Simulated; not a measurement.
# Sc2H4, PBE: a self-consistent calculation at fixed positions

Program: an electronic-structure code (development build), plane waves with its own PAW datasets. The cell is strained, with displaced atoms. It was generated, and needn't be a real material.

## Input

Lengths are in Å, energies in eV and positions fractional. Keys for the starting density, mixing and convergence are left out.

```yaml
crystal:
  lattice:
    - [-2.362077, 4.627933, 2.399397]
    - [2.365783, 0.012059, 2.378985]
    - [2.387051, 2.331058, -0.009209]
  atoms:
    - { symbol: Sc, position: [0.986539, 0.004197, 0.004281] }
    - { symbol: Sc, position: [0.502709, 0.517509, 0.97812] }
    - { symbol: H, position: [0.102664, 0.393121, 0.2615] }
    - { symbol: H, position: [0.640312, 0.861431, 0.232302] }
    - { symbol: H, position: [0.357582, 0.100155, 0.786802] }
    - { symbol: H, position: [0.868481, 0.58734, 0.773471] }
kpoints:
  mp_grid: { grid: [4, 6, 7], shift: [0.0, 0.0, 0.0] }
magnetization:
  spin_polarized: false
scf:
  occupations: { method: fermi_dirac }
  lower_state_search: "off"
hamiltonian:
  pseudopotentials: { kind: paw }
  xc: pbe
basis:
  ecutwfc: 420
```

## Result

- Free energy: -4338.9314 eV per cell, -723.1552 eV per atom (its zero depends on the PAW datasets)
- Energy extrapolated to zero smearing: -4338.9079 eV per cell
- Valence electrons: 26
- k-points at the start of the run: 86
- Spin: not polarised

Electrons near each atom are the smooth valence density's integral over a sphere (radii in Å: Sc 1.40, H 0.66). The spheres may overlap, only waves up to 11 Å⁻¹ are summed, and the values aren't ionic charges.

| Atom | Electrons |
|---|---|
| Sc 1 | 9.79 |
| Sc 2 | 9.68 |
| H 3 | 0.71 |
| H 4 | 0.73 |
| H 5 | 0.71 |
| H 6 | 0.73 |

Long-wave Fourier components of the smooth valence density, as its integral over the cell times exp(-iG·r), in electrons:

| h k l | d, Å | Re | Im |
|---|---|---|---|
| 1 0 0 | 5.449 | 0.18 | 1.04 |
| 0 1 0 | 2.862 | -0.09 | 0.56 |
| 0 1 1 | 2.861 | 0.29 | -0.37 |
| 1 0 1 | 2.820 | 0.06 | -0.42 |
| 0 0 1 | 2.742 | 11.9 | 0.62 |
| 1 1 1 | 2.728 | 11.6 | 0.24 |
| 2 0 0 | 2.724 | 11.3 | 0.79 |
| 1 -1 0 | 2.709 | 11.2 | 1.15 |
| 1 1 0 | 2.389 | 7.77 | -0.70 |
| 1 -1 -1 | 2.375 | 7.74 | 0.37 |
| 2 0 1 | 2.319 | 7.47 | 1.19 |
| 1 0 -1 | 2.195 | -0.17 | 1.31 |
| 2 1 1 | 2.162 | -0.04 | 0.60 |
| 2 -1 0 | 2.143 | -0.42 | 0.69 |

This state isn't known to be the ground state.
